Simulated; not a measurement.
# ThGe2Ru2, a composed functional: a self-consistent calculation at fixed positions

Program: an electronic-structure code (development build), plane waves with its own PAW datasets. The cell is a known structure type with other elements put in, at an estimated volume. It was generated, and needn't be a real material.

## Input

Lengths are in Å, energies in eV and positions fractional. Keys for the starting density, mixing and convergence are left out.

```yaml
crystal:
  lattice:
    - [0.0, 4.205743, 0.0]
    - [4.205743, 0.0, 0.0]
    - [2.102872, 2.102872, -5.231297]
  atoms:
    - { symbol: Th, position: [0.0, 0.0, 0.0] }
    - { symbol: Ge, position: [0.378, 0.378, 0.244] }
    - { symbol: Ge, position: [0.622, 0.622, 0.756] }
    - { symbol: Ru, position: [0.75, 0.25, 0.5] }
    - { symbol: Ru, position: [0.25, 0.75, 0.5] }
kpoints:
  mp_grid: { grid: [3, 3, 2], shift: [0, 0, 0] }
magnetization:
  spin_polarized: false
scf:
  occupations: { method: fermi_dirac, width: 0.0223 }
hamiltonian:
  pseudopotentials: { kind: paw }
  xc: { exchange: pbesol, correlation: pbesol, exx: { coeff: 0.148 } }
basis:
  ecutwfc: 420
```

## Result

The hybrid ran on the mesh above. Its free energy and density were then corrected to a 5×5×4 mesh, by adding the change that a PBEsol run showed between the two meshes.

- Free energy: -33265.1239 eV per cell, -6653.0248 eV per atom (its zero depends on the PAW datasets)
- Valence electrons: 72
- k-points at the start of the run: 8
- Spin: not polarised

Electrons near each atom are the smooth valence density's integral over a sphere (radii in Å: Th 1.40, Ge 1.40, Ru 1.40). The spheres may overlap, only waves up to 11 Å⁻¹ are summed, and the values aren't ionic charges.

| Atom | Electrons |
|---|---|
| Th 1 | 8.43 |
| Ge 2 | 13.43 |
| Ge 3 | 13.43 |
| Ru 4 | 15.34 |
| Ru 5 | 15.34 |

Long-wave Fourier components of the smooth valence density, as its integral over the cell times exp(-iG·r), in electrons:

| h k l | d, Å | Re | Im |
|---|---|---|---|
| 0 0 1 | 5.231 | -18.1 | 0.00 |
| 0 1 0 | 3.902 | -10.0 | 0.00 |
| 1 0 0 | 3.902 | -10.0 | 0.00 |
| 0 1 1 | 3.902 | -10.0 | 0.00 |
| 1 0 1 | 3.902 | -10.0 | 0.00 |
| 1 1 1 | 2.974 | 3.68 | 0.00 |
| 1 -1 0 | 2.974 | 3.68 | 0.00 |
| 0 1 -1 | 2.685 | 14.9 | 0.00 |
| 1 0 -1 | 2.685 | 14.9 | 0.00 |
| 0 1 2 | 2.685 | 14.9 | 0.00 |
| 1 0 2 | 2.685 | 14.9 | 0.00 |
| 0 0 2 | 2.616 | 1.52 | 0.00 |
| 1 1 0 | 2.585 | 19.8 | 0.00 |
| 1 1 2 | 2.585 | 19.8 | 0.00 |

This state isn't known to be the ground state.
